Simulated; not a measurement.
# Sb2Te2I2, r2SCAN0: a self-consistent calculation at fixed positions

Program: an electronic-structure code (development build), plane waves with its own PAW datasets. The cell is strained, with displaced atoms. It was generated, and needn't be a real material.

## Input

Lengths are in Å, energies in eV and positions fractional. Keys for the starting density, mixing and convergence are left out.

```yaml
crystal:
  lattice:
    - [7.750904, 0.051015, -0.040854]
    - [0.437879, 5.930365, 3.824944]
    - [-1.234378, -1.030839, 3.85409]
  atoms:
    - { symbol: Sb, position: [0.758186, 0.507077, 0.628392] }
    - { symbol: Sb, position: [0.248509, 0.481348, 0.379303] }
    - { symbol: Te, position: [0.080244, 0.25316, 0.907942] }
    - { symbol: Te, position: [0.9051, 0.753877, 0.097683] }
    - { symbol: I, position: [0.623806, 0.209634, 0.216393] }
    - { symbol: I, position: [0.351595, 0.803529, 0.788947] }
kpoints:
  mp_grid: { grid: [2, 2, 3], shift: [0, 0, 0] }
magnetization:
  spin_polarized: false
scf:
  occupations: { method: gaussian, width: 0.0154 }
hamiltonian:
  pseudopotentials: { kind: paw }
  xc: r2scan0
basis:
  ecutwfc: 500
```

## Result

The hybrid ran on the mesh above. Its free energy and density were then corrected to a 3×3×5 mesh, by adding the change that an r2SCAN run showed between the two meshes.

- Free energy: -42045.2278 eV per cell, -7007.5380 eV per atom (its zero depends on the PAW datasets)
- Valence electrons: 96
- k-points at the start of the run: 8
- Spin: not polarised

Electrons near each atom are the smooth valence density's integral over a sphere (radii in Å: Sb 1.40, Te 1.40, I 1.40). The spheres may overlap, only waves up to 11 Å⁻¹ are summed, and the values aren't ionic charges.

| Atom | Electrons |
|---|---|
| Sb 1 | 12.91 |
| Sb 2 | 12.83 |
| Te 3 | 14.11 |
| Te 4 | 14.05 |
| I 5 | 15.08 |
| I 6 | 15.07 |

Long-wave Fourier components of the smooth valence density, as its integral over the cell times exp(-iG·r), in electrons:

| h k l | d, Å | Re | Im |
|---|---|---|---|
| 1 0 0 | 7.293 | 5.12 | -0.43 |
| 0 1 0 | 6.712 | -17.2 | -1.27 |
| 1 1 0 | 5.389 | -1.34 | 0.15 |
| 1 -1 0 | 4.585 | -10.0 | -2.08 |
| 1 0 -1 | 3.940 | 2.15 | -1.40 |
| 0 1 1 | 3.845 | 5.19 | 0.85 |
| 1 -1 -1 | 3.810 | 9.55 | 2.88 |
| 0 0 1 | 3.787 | 9.18 | -0.04 |
| 2 0 0 | 3.647 | -13.5 | 1.20 |
| 2 1 0 | 3.445 | -21.6 | -3.93 |
| 0 2 0 | 3.356 | -19.9 | 3.79 |
| 1 2 0 | 3.254 | 7.48 | 0.06 |
| 2 0 -1 | 3.216 | 31.1 | 2.92 |
| 1 1 1 | 3.101 | 34.6 | 0.24 |

This state isn't known to be the ground state.
